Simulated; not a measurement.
# Ba16O15, r2SCAN: a self-consistent calculation at fixed positions

Program: an electronic-structure code (development build), plane waves with its own PAW datasets. The cell is a crystal's, with a point defect. It was generated, and needn't be a real material.

## Input

Lengths are in Å, energies in eV and positions fractional. Keys for the starting density, mixing and convergence are left out.

```yaml
crystal:
  lattice:
    - [-5.61039783, 5.61039783, 5.61039783]
    - [5.61039783, -5.61039783, 5.61039783]
    - [5.61039783, 5.61039783, -5.61039783]
  atoms:
    - { symbol: Ba, position: [0.992646183, 0.992646183, 0.0], spin: 0.1667 }
    - { symbol: Ba, position: [0.992646183, 0.25, 0.742646183], spin: 0.1667 }
    - { symbol: Ba, position: [0.0, 0.5, 0.5] }
    - { symbol: Ba, position: [0.0, 0.75, 0.25] }
    - { symbol: Ba, position: [0.25, 0.992646183, 0.742646183], spin: 0.1667 }
    - { symbol: Ba, position: [0.25, 0.25, 0.5] }
    - { symbol: Ba, position: [0.25, 0.507353817, 0.257353817], spin: 0.1667 }
    - { symbol: Ba, position: [0.25, 0.75, 0.0] }
    - { symbol: Ba, position: [0.5, 0.0, 0.5] }
    - { symbol: Ba, position: [0.507353817, 0.25, 0.257353817], spin: 0.1667 }
    - { symbol: Ba, position: [0.507353817, 0.507353817, 0.0], spin: 0.1667 }
    - { symbol: Ba, position: [0.5, 0.75, 0.75] }
    - { symbol: Ba, position: [0.75, 0.0, 0.25] }
    - { symbol: Ba, position: [0.75, 0.25, 0.0] }
    - { symbol: Ba, position: [0.75, 0.5, 0.75] }
    - { symbol: Ba, position: [0.75, 0.75, 0.5] }
    - { symbol: O, position: [0.5, 0.5, 0.5] }
    - { symbol: O, position: [0.5, 0.75, 0.25] }
    - { symbol: O, position: [0.5, 0.0, 0.0] }
    - { symbol: O, position: [0.5, 0.25, 0.75] }
    - { symbol: O, position: [0.75, 0.5, 0.25] }
    - { symbol: O, position: [0.75, 0.75, 0.0] }
    - { symbol: O, position: [0.75, 0.0, 0.75] }
    - { symbol: O, position: [0.75, 0.25, 0.5] }
    - { symbol: O, position: [0.0, 0.5, 0.0] }
    - { symbol: O, position: [0.0, 0.75, 0.75] }
    - { symbol: O, position: [0.0, 0.0, 0.5] }
    - { symbol: O, position: [0.0, 0.25, 0.25] }
    - { symbol: O, position: [0.25, 0.5, 0.75] }
    - { symbol: O, position: [0.25, 0.75, 0.5] }
    - { symbol: O, position: [0.25, 0.0, 0.25] }
kpoints:
  mp_grid: { grid: [3, 3, 3], shift: [0.0, 0.0, 0.0] }
magnetization:
  spin_polarized: true
scf:
  occupations: { method: fermi_dirac }
hamiltonian:
  pseudopotentials: { kind: paw }
  xc: r2scan
basis:
  ecutwfc: 500
total_charge: 1
```

## Result

- Free energy: -104013.5782 eV per cell, -3355.2767 eV per atom (its zero depends on the PAW datasets)
- Energy extrapolated to zero smearing: -104013.5752 eV per cell
- Valence electrons: 249
- k-points at the start of the run: 4
- Spin: collinear

Electrons near each atom are the smooth valence density's integral over a sphere (radii in Å: Ba 1.40, O 0.95). The spheres may overlap, only waves up to 11 Å⁻¹ are summed, and the values aren't ionic charges. The spin moments are the program's own, from other spheres that don't overlap.

| Atom | Electrons | Spin moment, μB |
|---|---|---|
| Ba 1 | 7.37 | 0.02 |
| Ba 2 | 7.37 | 0.02 |
| Ba 3 | 7.38 | 0.00 |
| Ba 4 | 7.38 | 0.00 |
| Ba 5 | 7.37 | 0.02 |
| Ba 6 | 7.38 | 0.00 |
| Ba 7 | 7.37 | 0.02 |
| Ba 8 | 7.38 | 0.00 |
| Ba 9 | 7.38 | 0.00 |
| Ba 10 | 7.37 | 0.02 |
| Ba 11 | 7.37 | 0.02 |
| Ba 12 | 7.38 | 0.00 |
| Ba 13 | 7.38 | 0.00 |
| Ba 14 | 7.38 | 0.00 |
| Ba 15 | 7.38 | 0.00 |
| Ba 16 | 7.38 | 0.00 |
| O 17 | 5.59 | 0.00 |
| O 18 | 5.59 | 0.00 |
| O 19 | 5.59 | 0.00 |
| O 20 | 5.59 | 0.00 |
| O 21 | 5.59 | 0.00 |
| O 22 | 5.60 | 0.02 |
| O 23 | 5.59 | 0.00 |
| O 24 | 5.60 | 0.02 |
| O 25 | 5.59 | 0.00 |
| O 26 | 5.59 | 0.00 |
| O 27 | 5.59 | 0.00 |
| O 28 | 5.59 | 0.00 |
| O 29 | 5.59 | 0.00 |
| O 30 | 5.60 | 0.02 |
| O 31 | 5.59 | 0.00 |

Long-wave Fourier components of the smooth valence density, as its integral over the cell times exp(-iG·r), in electrons:

| h k l | d, Å | Re | Im |
|---|---|---|---|
| 0 0 1 | 7.934 | -7.49 | 0.00 |
| 0 1 0 | 7.934 | 0.00 | 7.49 |
| 0 1 -1 | 7.934 | 0.00 | 7.49 |
| 1 0 0 | 7.934 | 0.00 | 7.49 |
| 1 0 -1 | 7.934 | 0.00 | 7.49 |
| 1 -1 0 | 7.934 | -7.49 | 0.00 |
| 1 1 -1 | 5.610 | 5.86 | 0.00 |
| 1 -1 1 | 5.610 | -5.86 | 0.00 |
| 1 -1 -1 | 5.610 | -5.86 | 0.00 |
| 0 1 1 | 4.581 | 0.00 | 6.54 |
| 0 1 -2 | 4.581 | 0.00 | 6.54 |
| 0 2 -1 | 4.581 | 6.54 | 0.00 |
| 1 0 1 | 4.581 | 0.00 | 6.54 |
| 1 0 -2 | 4.581 | 0.00 | 6.54 |

This state isn't known to be the ground state.
